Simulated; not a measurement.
# Sr2Cd2Si2Se8, PBE: a self-consistent calculation at fixed positions

Program: an electronic-structure code (development build), plane waves with its own PAW datasets. The cell is a known structure type with other elements put in, then strained and with its atoms displaced. It was generated, and needn't be a real material.

## Input

Lengths are in Å, energies in eV and positions fractional. Keys for the starting density, mixing and convergence are left out.

```yaml
crystal:
  lattice:
    - [-10.818945, 0.034789, -0.004495]
    - [0.018572, -5.326908, 3.369712]
    - [-0.015787, 5.310919, 3.344222]
  atoms:
    - { symbol: Sr, position: [0.995377, 0.014948, 0.997356] }
    - { symbol: Sr, position: [0.511111, 0.996446, 0.984906] }
    - { symbol: Cd, position: [0.229248, 0.645797, 0.28939] }
    - { symbol: Cd, position: [0.751967, 0.271567, 0.607245] }
    - { symbol: Si, position: [0.245619, 0.279563, 0.704623] }
    - { symbol: Si, position: [0.758557, 0.743796, 0.288141] }
    - { symbol: Se, position: [0.594648, 0.908756, 0.446839] }
    - { symbol: Se, position: [0.409726, 0.453318, 0.921988] }
    - { symbol: Se, position: [0.911533, 0.902767, 0.443105] }
    - { symbol: Se, position: [0.059287, 0.454183, 0.918267] }
    - { symbol: Se, position: [0.251116, 0.916008, 0.699524] }
    - { symbol: Se, position: [0.7629, 0.66398, 0.881424] }
    - { symbol: Se, position: [0.23345, 0.172611, 0.315075] }
    - { symbol: Se, position: [0.748523, 0.321712, 0.184889] }
kpoints:
  mp_grid: { grid: [2, 3, 3], shift: [0.5, 0.5, 0.0] }
magnetization:
  spin_polarized: false
scf:
  occupations: { method: fermi_dirac }
  lower_state_search: "off"
hamiltonian:
  pseudopotentials: { kind: paw }
  xc: pbe
basis:
  ecutwfc: 420
```

## Result

- Free energy: -68632.9777 eV per cell, -4902.3556 eV per atom (its zero depends on the PAW datasets)
- Energy extrapolated to zero smearing: -68632.9777 eV per cell
- Valence electrons: 196
- k-points at the start of the run: 9
- Spin: not polarised

Electrons near each atom are the smooth valence density's integral over a sphere (radii in Å: Sr 1.40, Cd 1.40, Si 1.40, Se 1.40). The spheres may overlap, only waves up to 11 Å⁻¹ are summed, and the values aren't ionic charges.

| Atom | Electrons |
|---|---|
| Sr 1 | 7.99 |
| Sr 2 | 7.94 |
| Cd 3 | 18.68 |
| Cd 4 | 18.84 |
| Si 5 | 3.70 |
| Si 6 | 4.31 |
| Se 7 | 15.28 |
| Se 8 | 15.11 |
| Se 9 | 15.38 |
| Se 10 | 15.03 |
| Se 11 | 15.23 |
| Se 12 | 15.22 |
| Se 13 | 15.10 |
| Se 14 | 15.04 |

Long-wave Fourier components of the smooth valence density, as its integral over the cell times exp(-iG·r), in electrons:

| h k l | d, Å | Re | Im |
|---|---|---|---|
| 1 0 0 | 10.819 | 7.36 | 4.01 |
| 0 1 0 | 5.690 | 3.14 | -2.31 |
| 0 0 1 | 5.665 | -0.06 | -4.18 |
| 2 0 0 | 5.409 | -52.7 | -2.47 |
| 0 1 -1 | 5.319 | -40.6 | -0.23 |
| 1 -1 0 | 5.045 | -11.4 | 1.20 |
| 1 1 0 | 5.027 | 6.43 | 2.74 |
| 1 0 1 | 5.025 | -7.12 | -10.7 |
| 1 0 -1 | 5.013 | 7.75 | -5.33 |
| 1 -1 1 | 4.785 | 23.3 | -0.69 |
| 1 1 -1 | 4.761 | -27.1 | 1.18 |
| 2 -1 0 | 3.929 | 13.5 | -13.3 |
| 2 0 1 | 3.918 | 17.4 | 17.3 |
| 2 1 0 | 3.912 | 12.8 | 6.46 |

This state isn't known to be the ground state.
